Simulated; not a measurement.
# PbPt3, r2SCAN: a self-consistent calculation at fixed positions

Program: an electronic-structure code (development build), plane waves with its own PAW datasets. The cell is strained, with displaced atoms. It was generated, and needn't be a real material.

## Input

Lengths are in Å, energies in eV and positions fractional. Keys for the starting density, mixing and convergence are left out.

```yaml
crystal:
  lattice:
    - [4.08405, 0.002237, -0.011852]
    - [0.002237, 4.035178, -0.061675]
    - [-0.011852, -0.061675, 4.082281]
  atoms:
    - { symbol: Pb, position: [0.006702, 0.971194, 0.01116] }
    - { symbol: Pt, position: [0.997911, 0.52157, 0.492812] }
    - { symbol: Pt, position: [0.499723, 0.990203, 0.518368] }
    - { symbol: Pt, position: [0.46157, 0.475914, 0.990361] }
kpoints:
  mp_grid: { grid: [5, 5, 5], shift: [0.0, 0.5, 0.0] }
magnetization:
  spin_polarized: false
scf:
  occupations: { method: fermi_dirac }
  lower_state_search: "off"
hamiltonian:
  pseudopotentials: { kind: paw }
  xc: r2scan
basis:
  ecutwfc: 500
```

## Result

- Free energy: -49531.4279 eV per cell, -12382.8570 eV per atom (its zero depends on the PAW datasets)
- Energy extrapolated to zero smearing: -49531.4078 eV per cell
- Valence electrons: 68
- k-points at the start of the run: 63
- Spin: not polarised

Electrons near each atom are the smooth valence density's integral over a sphere (radii in Å: Pb 1.40, Pt 1.40). The spheres may overlap, only waves up to 11 Å⁻¹ are summed, and the values aren't ionic charges.

| Atom | Electrons |
|---|---|
| Pb 1 | 12.23 |
| Pt 2 | 17.09 |
| Pt 3 | 17.07 |
| Pt 4 | 17.09 |

Long-wave Fourier components of the smooth valence density, as its integral over the cell times exp(-iG·r), in electrons:

| h k l | d, Å | Re | Im |
|---|---|---|---|
| 1 0 0 | 4.084 | -3.56 | -3.51 |
| 0 0 1 | 4.081 | -3.90 | 1.10 |
| 0 1 0 | 4.034 | -3.84 | 2.35 |
| 0 1 -1 | 2.913 | -3.55 | -2.96 |
| 1 0 -1 | 2.895 | -3.24 | -0.13 |
| 1 0 1 | 2.878 | -2.94 | -5.75 |
| 1 1 0 | 2.871 | -4.09 | 5.64 |
| 1 -1 0 | 2.869 | -3.40 | -1.56 |
| 0 1 1 | 2.826 | -3.12 | -1.77 |
| 1 1 -1 | 2.377 | 29.9 | 3.99 |
| 1 -1 1 | 2.366 | 29.9 | -0.19 |
| 1 -1 -1 | 2.328 | 29.7 | 0.72 |
| 1 1 1 | 2.320 | 28.8 | 2.87 |
| 2 0 0 | 2.042 | 23.5 | 2.91 |

This state isn't known to be the ground state.
